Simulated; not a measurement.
# O8S2Li2K2, r2SCAN: a self-consistent calculation at fixed positions

Program: an electronic-structure code (development build), plane waves with its own PAW datasets. The cell is strained, with displaced atoms. It was generated, and needn't be a real material.

## Input

Lengths are in Å, energies in eV and positions fractional. Keys for the starting density, mixing and convergence are left out.

```yaml
crystal:
  lattice:
    - [5.200944, 0.016406, -0.009554]
    - [-2.586264, 4.563614, 0.01491]
    - [-0.016042, 0.019647, 8.619464]
  atoms:
    - { symbol: O, position: [0.601493, 0.943903, 0.952298] }
    - { symbol: O, position: [0.660888, 0.605895, 0.455885] }
    - { symbol: O, position: [0.059271, 0.658321, 0.957533] }
    - { symbol: O, position: [0.39796, 0.060233, 0.457129] }
    - { symbol: O, position: [0.343112, 0.397549, 0.954603] }
    - { symbol: O, position: [0.941869, 0.344242, 0.454057] }
    - { symbol: S, position: [0.334721, 0.665076, 0.898687] }
    - { symbol: S, position: [0.663277, 0.329788, 0.39896] }
    - { symbol: Li, position: [0.336945, 0.670385, 0.512292] }
    - { symbol: Li, position: [0.667839, 0.335107, 0.010389] }
    - { symbol: K, position: [0.999139, 0.996859, 0.192723] }
    - { symbol: K, position: [0.00371, 0.002472, 0.693893] }
    - { symbol: O, position: [0.33195, 0.671994, 0.72948] }
    - { symbol: O, position: [0.670256, 0.340751, 0.232247] }
kpoints:
  mp_grid: { grid: [4, 4, 2], shift: [0.0, 0.0, 0.5] }
magnetization:
  spin_polarized: false
scf:
  occupations: { method: fermi_dirac }
  lower_state_search: "off"
hamiltonian:
  pseudopotentials: { kind: paw }
  xc: r2scan
basis:
  ecutwfc: 500
```

## Result

- Free energy: -9863.1928 eV per cell, -704.5138 eV per atom (its zero depends on the PAW datasets)
- Energy extrapolated to zero smearing: -9863.1928 eV per cell
- Valence electrons: 84
- k-points at the start of the run: 16
- Spin: not polarised

Electrons near each atom are the smooth valence density's integral over a sphere (radii in Å: O 0.95, S 1.32, Li 1.40, K 1.40). The spheres may overlap, only waves up to 11 Å⁻¹ are summed, and the values aren't ionic charges.

| Atom | Electrons |
|---|---|
| O 1 | 5.93 |
| O 2 | 5.90 |
| O 3 | 5.94 |
| O 4 | 5.95 |
| O 5 | 5.94 |
| O 6 | 5.96 |
| S 7 | 9.85 |
| S 8 | 9.97 |
| Li 9 | 3.62 |
| Li 10 | 3.58 |
| K 11 | 7.81 |
| K 12 | 7.82 |
| O 13 | 6.02 |
| O 14 | 6.05 |

Long-wave Fourier components of the smooth valence density, as the integral over the cell of the density times exp(-iG·r), in electrons:

| h k l | d, Å | Re | Im |
|---|---|---|---|
| 0 0 1 | 8.619 | -0.09 | 0.14 |
| 0 1 0 | 4.572 | -2.42 | 0.26 |
| 1 0 0 | 4.533 | -2.38 | -0.03 |
| 1 -1 0 | 4.509 | -2.39 | -0.44 |
| 0 0 2 | 4.310 | 13.4 | 12.1 |
| 0 1 1 | 4.046 | -14.2 | 6.27 |
| 0 1 -1 | 4.031 | 14.0 | 5.23 |
| 1 0 -1 | 4.014 | -14.4 | -5.45 |
| 1 0 1 | 4.010 | 14.7 | -6.09 |
| 1 -1 -1 | 4.004 | 14.4 | 6.04 |
| 1 -1 1 | 3.986 | -14.3 | 5.53 |
| 0 1 2 | 3.143 | -8.85 | -9.73 |
| 0 1 -2 | 3.129 | -9.53 | 9.52 |
| 1 0 -2 | 3.125 | -8.91 | 9.84 |

This state isn't known to be the ground state.
